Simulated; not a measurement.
# Pb2Ag2Br2O4, r2SCAN: a self-consistent calculation at fixed positions

Program: an electronic-structure code (development build), plane waves with its own PAW datasets. The cell is a slab in vacuum. It was generated, and needn't be a real material.

## Input

Lengths are in Å, energies in eV and positions fractional. Keys for the starting density, mixing and convergence are left out.

```yaml
crystal:
  lattice:
    - [5.5506, 0.0, 0.0]
    - [-0.127274, 6.621787, 0.0]
    - [0.0, 0.0, 17.506436]
  atoms:
    - { symbol: Pb, position: [0.735478, 0.68945, 0.060307] }
    - { symbol: Pb, position: [0.257619, 0.07345, 0.129729] }
    - { symbol: Ag, position: [0.720832, 0.855025, 0.275208] }
    - { symbol: Ag, position: [0.248532, 0.553643, 0.211449] }
    - { symbol: Br, position: [0.742549, 0.292215, 0.159071] }
    - { symbol: Br, position: [0.236871, 0.462745, 0.020634] }
    - { symbol: O, position: [0.987636, 0.795117, 0.16818] }
    - { symbol: O, position: [0.50288, 0.974857, 0.028787] }
    - { symbol: O, position: [0.984505, 0.979924, 0.022899] }
    - { symbol: O, position: [0.482728, 0.785676, 0.166584] }
kpoints:
  mp_grid: { grid: [3, 3, 1], shift: [0.5, 0.0, 0.0] }
magnetization:
  spin_polarized: false
scf:
  occupations: { method: gaussian, width: 0.0295 }
  lower_state_search: "off"
hamiltonian:
  pseudopotentials: { kind: paw }
  xc: r2scan
basis:
  ecutwfc: 500
```

## Result

- Free energy: -46897.6132 eV per cell, -4689.7613 eV per atom (its zero depends on the PAW datasets)
- Energy extrapolated to zero smearing: -46897.6092 eV per cell
- Valence electrons: 104
- k-points at the start of the run: 5
- Spin: not polarised

Electrons near each atom are the smooth valence density's integral over a sphere (radii in Å: Pb 1.40, Ag 1.40, Br 1.40, O 0.95). The spheres may overlap, only waves up to 11 Å⁻¹ are summed, and the values aren't ionic charges.

| Atom | Electrons |
|---|---|
| Pb 1 | 11.73 |
| Pb 2 | 11.78 |
| Ag 3 | 17.77 |
| Ag 4 | 17.84 |
| Br 5 | 6.00 |
| Br 6 | 5.95 |
| O 7 | 5.46 |
| O 8 | 5.35 |
| O 9 | 5.30 |
| O 10 | 5.52 |

Long-wave Fourier components of the smooth valence density, as its integral over the cell times exp(-iG·r), in electrons:

| h k l | d, Å | Re | Im |
|---|---|---|---|
| 0 0 1 | 17.506 | 52.0 | -70.4 |
| 0 0 2 | 8.753 | -15.8 | -45.4 |
| 0 1 0 | 6.622 | 7.55 | 30.6 |
| 0 1 1 | 6.194 | 27.9 | 5.45 |
| 0 1 -1 | 6.194 | -20.1 | 11.3 |
| 0 0 3 | 5.835 | -9.34 | 2.12 |
| 1 0 0 | 5.550 | -4.22 | 0.14 |
| 1 0 1 | 5.290 | -0.59 | -1.88 |
| 1 0 -1 | 5.290 | -0.41 | -9.60 |
| 0 1 2 | 5.281 | 10.7 | -12.5 |
| 0 1 -2 | 5.281 | -0.28 | -12.7 |
| 1 0 2 | 4.687 | -9.66 | 1.72 |
| 1 0 -2 | 4.687 | 14.5 | 0.32 |
| 0 1 3 | 4.378 | -0.47 | -3.68 |

This state isn't known to be the ground state.
